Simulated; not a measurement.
# K2Br6W, a composed functional: a self-consistent calculation at fixed positions

Program: an electronic-structure code (development build), plane waves with its own PAW datasets. The cell is a slab in vacuum. It was generated, and needn't be a real material.

## Input

Lengths are in Å, energies in eV and positions fractional. Keys for the starting density, mixing and convergence are left out.

```yaml
crystal:
  lattice:
    - [7.004975, 0.0, 0.0]
    - [3.410926, -6.056286, 0.0]
    - [0.0, 0.0, 19.96120854]
  atoms:
    - { symbol: K, position: [0.474285, 0.535088, 0.573501] }
    - { symbol: K, position: [0.819388, 0.842464, 0.42582592] }
    - { symbol: Br, position: [0.468235, 0.03368, 0.57223879] }
    - { symbol: Br, position: [0.993848, 0.494947, 0.57417408] }
    - { symbol: Br, position: [0.819019, 0.358146, 0.42986134] }
    - { symbol: Br, position: [0.319487, 0.854978, 0.43235371] }
    - { symbol: Br, position: [0.311267, 0.337029, 0.43415317] }
    - { symbol: Br, position: [0.993169, 0.026168, 0.5704462] }
    - { symbol: W, position: [0.154892, 0.17879, 0.50444102] }
kpoints:
  mp_grid: { grid: [3, 3, 1], shift: [0.0, 0.5, 0.0] }
magnetization:
  spin_polarized: false
scf:
  occupations: { method: fermi_dirac }
  lower_state_search: "off"
hamiltonian:
  pseudopotentials: { kind: paw }
  xc: { exchange: { pbe: 0.67, rpbe: 0.33 }, correlation: pbe }
efield:
  axis: 3
  dipole_correction: true
  amplitude: -0.012
basis:
  ecutwfc: 420
```

## Result

- Free energy: -30186.3536 eV per cell, -3354.0393 eV per atom (its zero depends on the PAW datasets)
- Energy extrapolated to zero smearing: -30186.2168 eV per cell
- Valence electrons: 74
- k-points at the start of the run: 5
- Spin: not polarised

Electrons near each atom are the smooth valence density's integral over a sphere (radii in Å: K 1.40, Br 1.40, W 1.40). The spheres may overlap, only waves up to 11 Å⁻¹ are summed, and the values aren't ionic charges.

| Atom | Electrons |
|---|---|
| K 1 | 7.80 |
| K 2 | 7.79 |
| Br 3 | 6.27 |
| Br 4 | 6.26 |
| Br 5 | 6.16 |
| Br 6 | 6.21 |
| Br 7 | 6.26 |
| Br 8 | 6.30 |
| W 9 | 12.87 |

Long-wave Fourier components of the smooth valence density, as its integral over the cell times exp(-iG·r), in electrons:

| h k l | d, Å | Re | Im |
|---|---|---|---|
| 0 0 1 | 19.961 | -66.8 | 0.86 |
| 0 0 2 | 9.981 | 47.8 | -1.34 |
| 0 0 3 | 6.654 | -23.5 | 1.30 |
| 1 0 0 | 6.104 | 6.06 | -10.1 |
| 0 1 0 | 6.056 | 4.28 | -9.84 |
| 1 1 0 | 6.024 | -6.34 | -10.9 |
| 1 0 1 | 5.837 | -3.92 | 8.93 |
| 1 0 -1 | 5.837 | -7.91 | 11.0 |
| 0 1 1 | 5.795 | -2.99 | 8.49 |
| 0 1 -1 | 5.795 | -5.59 | 11.0 |
| 1 1 1 | 5.767 | 7.34 | 12.0 |
| 1 1 -1 | 5.767 | 4.87 | 9.23 |
| 1 0 2 | 5.207 | 2.08 | -7.77 |
| 1 0 -2 | 5.207 | 9.05 | -11.5 |

This state isn't known to be the ground state.
